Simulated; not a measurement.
# Si2Rh3Er, PBE: a self-consistent calculation at fixed positions

Program: an electronic-structure code (development build), plane waves with its own PAW datasets. The cell is a known structure type with other elements put in, then strained and with its atoms displaced. It was generated, and needn't be a real material.

## Input

Lengths are in Å, energies in eV and positions fractional. Keys for the starting density, mixing and convergence are left out.

```yaml
crystal:
  lattice:
    - [2.757624, 4.954118, -0.007437]
    - [-2.754104, 4.952086, -0.034931]
    - [0.015173, -0.013499, 3.166923]
  atoms:
    - { symbol: Si, position: [0.30865, 0.332311, 0.984219] }
    - { symbol: Si, position: [0.667991, 0.660199, 0.978068] }
    - { symbol: Rh, position: [0.503608, 0.51448, 0.491442] }
    - { symbol: Rh, position: [0.485985, 0.00095, 0.500899] }
    - { symbol: Rh, position: [0.994365, 0.505563, 0.482346] }
    - { symbol: Er, position: [0.998235, 0.010402, 0.983723] }
kpoints:
  mp_grid: { grid: [4, 4, 6], shift: [0.5, 0.0, 0.0] }
magnetization:
  spin_polarized: false
scf:
  occupations: { method: fermi_dirac, width: 0.02 }
  lower_state_search: "off"
hamiltonian:
  pseudopotentials: { kind: paw }
  xc: pbe
basis:
  ecutwfc: 420
```

## Result

- Free energy: -32569.4650 eV per cell, -5428.2442 eV per atom (its zero depends on the PAW datasets)
- Energy extrapolated to zero smearing: -32569.4350 eV per cell
- Valence electrons: 81
- k-points at the start of the run: 48
- Spin: not polarised

Electrons near each atom are the smooth valence density's integral over a sphere (radii in Å: Si 1.40, Rh 1.40, Er 1.40). The spheres may overlap, only waves up to 11 Å⁻¹ are summed, and the values aren't ionic charges.

| Atom | Electrons |
|---|---|
| Si 1 | 4.69 |
| Si 2 | 4.97 |
| Rh 3 | 16.83 |
| Rh 4 | 16.95 |
| Rh 5 | 17.09 |
| Er 6 | 20.06 |

Long-wave Fourier components of the smooth valence density, as the integral over the cell of the density times exp(-iG·r), in electrons:

| h k l | d, Å | Re | Im |
|---|---|---|---|
| 1 1 0 | 4.953 | 1.35 | -4.10 |
| 1 0 0 | 4.818 | 2.13 | -0.37 |
| 0 1 0 | 4.815 | 1.69 | 0.44 |
| 0 0 1 | 3.167 | -16.0 | 0.09 |
| 2 1 0 | 2.833 | 5.39 | 2.52 |
| 1 2 0 | 2.832 | 5.63 | -0.43 |
| 1 -1 0 | 2.756 | 5.32 | 0.17 |
| 1 1 -1 | 2.678 | 22.2 | -0.68 |
| 0 1 -1 | 2.661 | 21.9 | -4.94 |
| 1 1 1 | 2.658 | 22.1 | 2.84 |
| 1 0 1 | 2.652 | 22.3 | 1.05 |
| 1 0 -1 | 2.641 | 22.2 | -0.26 |
| 0 1 1 | 2.630 | 22.0 | 0.88 |
| 2 2 0 | 2.477 | 38.4 | -2.06 |

This state isn't known to be the ground state. Spin polarisation was switched off, and a magnetic state may lie much lower.
